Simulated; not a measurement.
# S4Sr2, a composed functional: a self-consistent calculation at fixed positions

Program: an electronic-structure code (development build), plane waves with its own PAW datasets. The cell is a slab in vacuum. It was generated, and needn't be a real material.

## Input

Lengths are in Å, energies in eV and positions fractional. Keys for the starting density, mixing and convergence are left out.

```yaml
crystal:
  lattice:
    - [3.982774, 0.0, 0.0]
    - [-0.091785, 3.965165, 0.0]
    - [0.0, 0.0, 22.99591554]
  atoms:
    - { symbol: S, position: [0.007545, 0.995354, 0.36963086] }
    - { symbol: S, position: [0.497468, 0.494994, 0.37058798] }
    - { symbol: S, position: [0.515457, 0.993306, 0.58959368] }
    - { symbol: S, position: [0.993166, 0.490051, 0.499031] }
    - { symbol: Sr, position: [0.495495, 0.000117, 0.46331211] }
    - { symbol: Sr, position: [0.012229, 0.47024, 0.63036914] }
kpoints:
  mp_grid: { grid: [5, 5, 1], shift: [0.5, 0.0, 0.0] }
magnetization:
  spin_polarized: false
scf:
  occupations: { method: fermi_dirac, width: 0.0493 }
  lower_state_search: "off"
hamiltonian:
  pseudopotentials: { kind: paw }
  xc: { exchange: r2scan, correlation: pbesol }
efield:
  axis: 3
  dipole_correction: true
  amplitude: 0.083
basis:
  ecutwfc: 500
```

## Result

- Free energy: -10763.2932 eV per cell, -1793.8822 eV per atom (its zero depends on the PAW datasets)
- Energy extrapolated to zero smearing: -10763.2719 eV per cell
- Valence electrons: 44
- k-points at the start of the run: 13
- Spin: not polarised

Electrons near each atom are the smooth valence density's integral over a sphere (radii in Å: S 1.32, Sr 1.40). The spheres may overlap, only waves up to 11 Å⁻¹ are summed, and the values aren't ionic charges.

| Atom | Electrons |
|---|---|
| S 1 | 4.97 |
| S 2 | 4.97 |
| S 3 | 5.33 |
| S 4 | 5.28 |
| Sr 5 | 8.16 |
| Sr 6 | 8.05 |

Long-wave Fourier components of the smooth valence density, as the integral over the cell of the density times exp(-iG·r), in electrons:

| h k l | d, Å | Re | Im |
|---|---|---|---|
| 0 0 1 | 22.996 | -35.4 | -0.64 |
| 0 0 2 | 11.498 | 15.3 | 0.99 |
| 0 0 3 | 7.665 | 3.29 | -1.26 |
| 0 0 4 | 5.749 | -10.6 | 2.18 |
| 0 0 5 | 4.599 | 5.98 | -4.06 |
| 1 0 0 | 3.982 | -0.21 | -0.32 |
| 0 1 0 | 3.965 | 0.30 | -1.21 |
| 1 0 1 | 3.923 | 1.21 | 3.75 |
| 1 0 -1 | 3.923 | 1.36 | -3.42 |
| 0 1 1 | 3.908 | -0.61 | -2.66 |
| 0 1 -1 | 3.908 | -2.03 | 4.41 |
| 0 0 6 | 3.833 | 3.59 | 6.17 |
| 1 0 2 | 3.763 | -3.32 | -4.78 |
| 1 0 -2 | 3.763 | -3.67 | 5.16 |

This state isn't known to be the ground state.
